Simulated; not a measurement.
# Ba2F2Zn2Sb2, PBE: a self-consistent calculation at fixed positions

Program: an electronic-structure code (development build), plane waves with its own PAW datasets. The cell matches entry 7203813 of the Crystallography Open Database, at 1.007 times its volume per atom.

## Input

Lengths are in Å, energies in eV and positions fractional. Keys for the starting density, mixing and convergence are left out.

```yaml
crystal:
  lattice:
    - [4.44865, 0.0, 0.0]
    - [0.0, 4.44865, 0.0]
    - [0.0, 0.0, 9.801603]
  atoms:
    - { symbol: Ba, position: [0.75, 0.75, 0.35079] }
    - { symbol: Ba, position: [0.25, 0.25, 0.64921] }
    - { symbol: F, position: [0.25, 0.75, 0.5] }
    - { symbol: F, position: [0.75, 0.25, 0.5] }
    - { symbol: Zn, position: [0.25, 0.75, 0.0] }
    - { symbol: Zn, position: [0.75, 0.25, 0.0] }
    - { symbol: Sb, position: [0.25, 0.25, 0.16604] }
    - { symbol: Sb, position: [0.75, 0.75, 0.83396] }
kpoints:
  mp_grid: { grid: [4, 4, 2], shift: [0.5, 0.5, 0.0] }
magnetization:
  spin_polarized: false
scf:
  occupations: { method: fermi_dirac }
  lower_state_search: "off"
hamiltonian:
  pseudopotentials: { kind: paw }
  xc: pbe
basis:
  ecutwfc: 420
```

## Result

- Free energy: -33131.8841 eV per cell, -4141.4855 eV per atom (its zero depends on the PAW datasets)
- Energy extrapolated to zero smearing: -33131.8839 eV per cell
- Valence electrons: 88
- k-points at the start of the run: 6
- Spin: not polarised

Electrons near each atom are the smooth valence density's integral over a sphere (radii in Å: Ba 1.40, F 0.96, Zn 1.40, Sb 1.40). The spheres may overlap, only waves up to 11 Å⁻¹ are summed, and the values aren't ionic charges.

| Atom | Electrons |
|---|---|
| Ba 1 | 7.35 |
| Ba 2 | 7.35 |
| F 3 | 6.70 |
| F 4 | 6.70 |
| Zn 5 | 11.18 |
| Zn 6 | 11.18 |
| Sb 7 | 13.22 |
| Sb 8 | 13.22 |

Long-wave Fourier components of the smooth valence density, as its integral over the cell times exp(-iG·r), in electrons:

| h k l | d, Å | Re | Im |
|---|---|---|---|
| 0 0 1 | 9.802 | 13.1 | 0.00 |
| 0 0 2 | 4.901 | 17.7 | 0.00 |
| 0 1 1 | 4.051 | -10.6 | 0.00 |
| 0 1 -1 | 4.051 | 10.6 | 0.00 |
| 1 0 1 | 4.051 | -10.6 | 0.00 |
| 1 0 -1 | 4.051 | 10.6 | 0.00 |
| 0 1 2 | 3.294 | -24.4 | 0.00 |
| 0 1 -2 | 3.294 | 24.4 | 0.00 |
| 1 0 2 | 3.294 | -24.4 | 0.00 |
| 1 0 -2 | 3.294 | 24.4 | 0.00 |
| 0 0 3 | 3.267 | -5.49 | 0.00 |
| 1 1 0 | 3.146 | 2.66 | 0.00 |
| 1 -1 0 | 3.146 | -2.66 | 0.00 |
| 1 1 1 | 2.995 | 0.90 | 0.00 |

This state isn't known to be the ground state.
